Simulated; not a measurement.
# Al4O12La4, PBE +U: a self-consistent calculation at fixed positions

Program: an electronic-structure code (development build), plane waves with its own PAW datasets. The cell is a crystal's, with a point defect. It was generated, and needn't be a real material.

## Input

Lengths are in Å, energies in eV and positions fractional. Keys for the starting density, mixing and convergence are left out.

```yaml
crystal:
  lattice:
    - [3.8410336, 3.8410336, 0.0]
    - [-3.8410336, 3.8410336, 0.0]
    - [0.0, 0.0, 7.68206719]
  atoms:
    - { symbol: Al, position: [0.0, 0.0, 0.0] }
    - { symbol: Al, position: [0.0, 0.0, 0.5] }
    - { symbol: Al, position: [0.5, 0.5, 0.009810202] }
    - { symbol: Al, position: [0.5, 0.5, 0.490189798] }
    - { symbol: O, position: [0.25, 0.75, 0.0] }
    - { symbol: O, position: [0.25, 0.75, 0.5] }
    - { symbol: O, position: [0.75, 0.25, 0.0] }
    - { symbol: O, position: [0.75, 0.25, 0.5] }
    - { symbol: O, position: [0.25, 0.25, 0.0] }
    - { symbol: O, position: [0.25, 0.25, 0.5] }
    - { symbol: O, position: [0.75, 0.75, 0.0] }
    - { symbol: O, position: [0.75, 0.75, 0.5] }
    - { symbol: O, position: [0.0, 0.0, 0.25] }
    - { symbol: O, position: [0.0, 0.0, 0.75] }
    - { symbol: O, position: [0.5, 0.5, 0.25] }
    - { symbol: O, position: [0.5, 0.5, 0.75] }
    - { symbol: La, position: [0.5, 0.0, 0.25] }
    - { symbol: La, position: [0.5, 0.0, 0.75] }
    - { symbol: La, position: [0.0, 0.5, 0.25] }
    - { symbol: La, position: [0.0, 0.5, 0.75] }
kpoints:
  mp_grid: { grid: [4, 4, 3], shift: [0.0, 0.0, 0.0] }
magnetization:
  spin_polarized: true
  initial_magnetization: 1.0
scf:
  occupations: { method: fermi_dirac, width: 0.0361 }
hamiltonian:
  pseudopotentials: { kind: paw }
  xc: pbe
  hubbard:
    projectors: all-electron-ortho-atomic
    sites: [{ species: O, l: p, u_eff: 7.52 }]
basis:
  ecutwfc: 420
total_charge: 1
```

## Result

- Free energy: -33971.1652 eV per cell, -1698.5583 eV per atom (its zero depends on the PAW datasets)
- Energy extrapolated to zero smearing: -33971.1652 eV per cell
- Valence electrons: 127
- k-points at the start of the run: 26 (the crystal's symmetry wasn't imposed)
- Spin: collinear
- Total spin moment of the cell: about 1.0 μB

Electrons near each atom are the smooth valence density's integral over a sphere (radii in Å: Al 1.40, O 0.95, La 1.40). The spheres may overlap, only waves up to 11 Å⁻¹ are summed, and the values aren't ionic charges. The spin moments are the program's own, from other spheres that don't overlap.

| Atom | Electrons | Spin moment, μB |
|---|---|---|
| Al 1 | 3.64 | 0.00 |
| Al 2 | 3.64 | 0.00 |
| Al 3 | 3.69 | 0.00 |
| Al 4 | 3.69 | 0.00 |
| O 5 | 5.87 | 0.00 |
| O 6 | 5.87 | 0.00 |
| O 7 | 5.87 | 0.00 |
| O 8 | 5.87 | 0.00 |
| O 9 | 5.86 | 0.04 |
| O 10 | 5.86 | 0.04 |
| O 11 | 5.86 | 0.04 |
| O 12 | 5.86 | 0.04 |
| O 13 | 5.86 | 0.01 |
| O 14 | 5.86 | 0.00 |
| O 15 | 5.91 | 0.00 |
| O 16 | 5.59 | 0.74 |
| La 17 | 7.97 | 0.00 |
| La 18 | 7.98 | 0.00 |
| La 19 | 7.97 | 0.00 |
| La 20 | 7.98 | 0.00 |

Long-wave Fourier components of the smooth valence density, as its integral over the cell times exp(-iG·r), in electrons:

| h k l | d, Å | Re | Im |
|---|---|---|---|
| 0 0 1 | 7.682 | 0.00 | -0.49 |
| 0 1 0 | 5.432 | 0.28 | 0.00 |
| 1 0 0 | 5.432 | 0.28 | 0.00 |
| 0 1 1 | 4.435 | 0.00 | 0.47 |
| 0 1 -1 | 4.435 | 0.00 | -0.47 |
| 1 0 1 | 4.435 | 0.00 | 0.47 |
| 1 0 -1 | 4.435 | 0.00 | -0.47 |
| 1 1 0 | 3.841 | 2.19 | 0.00 |
| 1 -1 0 | 3.841 | 1.96 | 0.00 |
| 0 0 2 | 3.841 | 2.67 | 0.00 |
| 1 1 1 | 3.436 | 0.00 | -0.29 |
| 1 1 -1 | 3.436 | 0.00 | 0.29 |
| 1 -1 1 | 3.436 | 0.00 | -0.41 |
| 1 -1 -1 | 3.436 | 0.00 | 0.41 |

This state isn't known to be the ground state.
